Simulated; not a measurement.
# Ho2O2I2, a composed functional: a self-consistent calculation at fixed positions

Program: an electronic-structure code (development build), plane waves with its own PAW datasets. The cell is a known structure type with other elements put in, at an estimated volume. It was generated, and needn't be a real material.

## Input

Lengths are in Å, energies in eV and positions fractional. Keys for the starting density, mixing and convergence are left out.

```yaml
crystal:
  lattice:
    - [4.045746, 0.0, 0.0]
    - [0.0, 4.045746, 0.0]
    - [0.0, 0.0, 8.909623]
  atoms:
    - { symbol: Ho, position: [0.0, 0.5, 0.135], spin: 4.0 }
    - { symbol: Ho, position: [0.5, 0.0, 0.865], spin: -4.0 }
    - { symbol: O, position: [0.0, 0.0, 0.0] }
    - { symbol: O, position: [0.5, 0.5, 0.0] }
    - { symbol: I, position: [0.0, 0.5, 0.66] }
    - { symbol: I, position: [0.5, 0.0, 0.34] }
kpoints:
  mp_grid: { grid: [5, 5, 2], shift: [0, 0, 0] }
magnetization:
  spin_polarized: true
scf:
  occupations: { method: fermi_dirac }
hamiltonian:
  pseudopotentials: { kind: paw }
  xc:
    exchange: pbe
    correlation: pbe
    exx: { coeff: 0.179, omega: 0.162 }
basis:
  ecutwfc: 420
```

## Result

- Free energy: -38817.3383 eV per cell, -6469.5564 eV per atom (its zero depends on the PAW datasets)
- Energy extrapolated to zero smearing: -38817.3383 eV per cell
- Valence electrons: 88
- k-points at the start of the run: 12
- Spin: collinear
- Total spin moment of the cell: about 0.0 μB

Electrons near each atom are the smooth valence density's integral over a sphere (radii in Å: Ho 1.40, O 0.95, I 1.40). The spheres may overlap, only waves up to 11 Å⁻¹ are summed, and the values aren't ionic charges. The spin moments are the program's own, from other spheres that don't overlap.

| Atom | Electrons | Spin moment, μB |
|---|---|---|
| Ho 1 | 18.64 | 3.96 |
| Ho 2 | 18.64 | -3.96 |
| O 3 | 5.69 | 0.00 |
| O 4 | 5.69 | 0.00 |
| I 5 | 15.14 | 0.01 |
| I 6 | 15.14 | -0.01 |

Long-wave Fourier components of the smooth valence density, as its integral over the cell times exp(-iG·r), in electrons:

| h k l | d, Å | Re | Im |
|---|---|---|---|
| 0 0 1 | 8.910 | 20.6 | 0.00 |
| 0 0 2 | 4.455 | -4.37 | 0.00 |
| 0 1 1 | 3.684 | 0.00 | 2.51 |
| 0 1 -1 | 3.684 | 0.00 | -2.51 |
| 1 0 1 | 3.684 | 0.00 | -2.51 |
| 1 0 -1 | 3.684 | 0.00 | 2.51 |
| 0 1 2 | 2.995 | 0.00 | 44.8 |
| 0 1 -2 | 2.995 | 0.00 | -44.8 |
| 1 0 2 | 2.995 | 0.00 | -44.8 |
| 1 0 -2 | 2.995 | 0.00 | 44.8 |
| 0 0 3 | 2.970 | 6.93 | 0.00 |
| 1 1 0 | 2.861 | -36.3 | 0.00 |
| 1 -1 0 | 2.861 | -36.3 | 0.00 |
| 1 1 1 | 2.724 | 1.93 | 0.00 |

This state isn't known to be the ground state. An open f shell has many self-consistent states, and a run often ends in a higher one.
